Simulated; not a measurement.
# Ca4Mg8, BLYP: a self-consistent calculation at fixed positions

Program: an electronic-structure code (development build), plane waves with its own PAW datasets. The cell is a slab in vacuum. It was generated, and needn't be a real material.

## Input

Lengths are in Å, energies in eV and positions fractional. Keys for the starting density, mixing and convergence are left out.

```yaml
crystal:
  lattice:
    - [11.951477, 0.0, 0.0]
    - [-1.677925, -6.192021, 0.0]
    - [0.0, 0.0, 11.830052]
  atoms:
    - { symbol: Ca, position: [0.946316, 0.513646, 0.240942] }
    - { symbol: Ca, position: [0.484708, 0.804085, 0.159961] }
    - { symbol: Ca, position: [0.238362, 0.724672, 0.383397] }
    - { symbol: Ca, position: [0.781822, 0.905806, 0.308506] }
    - { symbol: Mg, position: [0.985824, 0.07712, 0.0847] }
    - { symbol: Mg, position: [0.348096, 0.269802, 0.266924] }
    - { symbol: Mg, position: [0.211733, 0.94307, 0.079217] }
    - { symbol: Mg, position: [0.734506, 0.690573, 0.025651] }
    - { symbol: Mg, position: [0.093369, 0.165957, 0.309442] }
    - { symbol: Mg, position: [0.703985, 0.175505, 0.054197] }
    - { symbol: Mg, position: [0.171641, 0.452068, 0.103313] }
    - { symbol: Mg, position: [0.634136, 0.385542, 0.251278] }
kpoints:
  mp_grid: { grid: [2, 3, 1], shift: [0.5, 0.0, 0.0] }
magnetization:
  spin_polarized: false
scf:
  occupations: { method: fermi_dirac }
  lower_state_search: "off"
hamiltonian:
  pseudopotentials: { kind: paw }
  xc: blyp
basis:
  ecutwfc: 420
```

## Result

- Free energy: -22701.7881 eV per cell, -1891.8157 eV per atom (its zero depends on the PAW datasets)
- Energy extrapolated to zero smearing: -22701.6041 eV per cell
- Valence electrons: 120
- k-points at the start of the run: 3
- Spin: not polarised

Electrons near each atom are the smooth valence density's integral over a sphere (radii in Å: Ca 1.40, Mg 1.40). The spheres may overlap, only waves up to 11 Å⁻¹ are summed, and the values aren't ionic charges.

| Atom | Electrons |
|---|---|
| Ca 1 | 8.36 |
| Ca 2 | 8.32 |
| Ca 3 | 8.30 |
| Ca 4 | 8.33 |
| Mg 5 | 8.85 |
| Mg 6 | 8.81 |
| Mg 7 | 8.79 |
| Mg 8 | 8.76 |
| Mg 9 | 8.86 |
| Mg 10 | 8.81 |
| Mg 11 | 8.86 |
| Mg 12 | 8.81 |

Long-wave Fourier components of the smooth valence density, as its integral over the cell times exp(-iG·r), in electrons:

| h k l | d, Å | Re | Im |
|---|---|---|---|
| 0 0 1 | 11.830 | 33.9 | -81.2 |
| 1 0 0 | 11.535 | 11.0 | -2.11 |
| 1 0 1 | 8.259 | -2.92 | 3.56 |
| 1 0 -1 | 8.259 | 7.92 | 15.8 |
| 0 1 0 | 6.192 | 5.19 | -4.87 |
| 1 -1 0 | 6.169 | 7.27 | 5.23 |
| 0 0 2 | 5.915 | -14.6 | -19.0 |
| 2 0 0 | 5.768 | -21.6 | -16.6 |
| 0 1 1 | 5.486 | -2.58 | -1.37 |
| 0 1 -1 | 5.486 | 14.4 | -2.03 |
| 1 -1 1 | 5.470 | 4.97 | -2.93 |
| 1 -1 -1 | 5.470 | -0.69 | 8.43 |
| 1 0 2 | 5.263 | 5.21 | 3.77 |
| 1 0 -2 | 5.263 | 2.58 | 3.50 |

This state isn't known to be the ground state.
